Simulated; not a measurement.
# SnTlSb2Se4, a composed functional: a self-consistent calculation at fixed positions

Program: an electronic-structure code (development build), plane waves with its own PAW datasets. The cell is a known structure type with other elements put in, at an estimated volume. It was generated, and needn't be a real material.

## Input

Lengths are in Å, energies in eV and positions fractional. Keys for the starting density, mixing and convergence are left out.

```yaml
crystal:
  lattice:
    - [-3.933929, 3.933929, 3.388608]
    - [3.933929, -3.933929, 3.388608]
    - [3.933929, 3.933929, -3.388608]
  atoms:
    - { symbol: Sn, position: [0.5, 0.5, 0.0] }
    - { symbol: Tl, position: [0.0, 0.0, 0.0] }
    - { symbol: Sb, position: [0.5, 0.0, 0.5] }
    - { symbol: Sb, position: [0.0, 0.5, 0.5] }
    - { symbol: Se, position: [0.5641, 0.5641, 0.6556] }
    - { symbol: Se, position: [0.4359, 0.0915, 0.0] }
    - { symbol: Se, position: [0.9085, 0.9085, 0.3444] }
    - { symbol: Se, position: [0.0915, 0.4359, 0.0] }
kpoints:
  mp_grid: { grid: [4, 4, 3], shift: [0.0, 0.0, 0.0] }
magnetization:
  spin_polarized: false
scf:
  occupations: { method: gaussian, width: 0.0158 }
  lower_state_search: "off"
hamiltonian:
  pseudopotentials: { kind: paw }
  xc: { exchange: r2scan, correlation: pbe }
basis:
  ecutwfc: 500
```

## Result

- Free energy: -52401.3780 eV per cell, -6550.1723 eV per atom (its zero depends on the PAW datasets)
- Energy extrapolated to zero smearing: -52401.3772 eV per cell
- Valence electrons: 121
- k-points at the start of the run: 17
- Spin: not polarised

Electrons near each atom are the smooth valence density's integral over a sphere (radii in Å: Sn 1.40, Tl 1.40, Sb 1.40, Se 1.40). The spheres may overlap, only waves up to 11 Å⁻¹ are summed, and the values aren't ionic charges.

| Atom | Electrons |
|---|---|
| Sn 1 | 12.39 |
| Tl 2 | 11.43 |
| Sb 3 | 12.77 |
| Sb 4 | 12.77 |
| Se 5 | 15.06 |
| Se 6 | 15.06 |
| Se 7 | 15.06 |
| Se 8 | 15.06 |

Long-wave Fourier components of the smooth valence density, as its integral over the cell times exp(-iG·r), in electrons:

| h k l | d, Å | Re | Im |
|---|---|---|---|
| 0 0 1 | 5.563 | 9.45 | 0.00 |
| 1 -1 0 | 5.563 | 9.41 | 0.00 |
| 0 1 0 | 5.135 | -3.23 | 0.00 |
| 0 1 -1 | 5.135 | -3.23 | 0.00 |
| 1 0 0 | 5.135 | -3.23 | 0.00 |
| 1 0 -1 | 5.135 | -3.23 | 0.00 |
| 1 -1 1 | 3.934 | 11.8 | 0.00 |
| 1 -1 -1 | 3.934 | 11.8 | 0.00 |
| 1 1 -1 | 3.389 | -10.4 | -0.01 |
| 0 1 1 | 3.123 | -0.19 | -32.6 |
| 0 1 -2 | 3.123 | -0.18 | -32.6 |
| 1 0 1 | 3.123 | -0.19 | -32.6 |
| 1 0 -2 | 3.123 | -0.18 | -32.6 |
| 1 -2 0 | 3.123 | -0.19 | -32.6 |

This state isn't known to be the ground state.
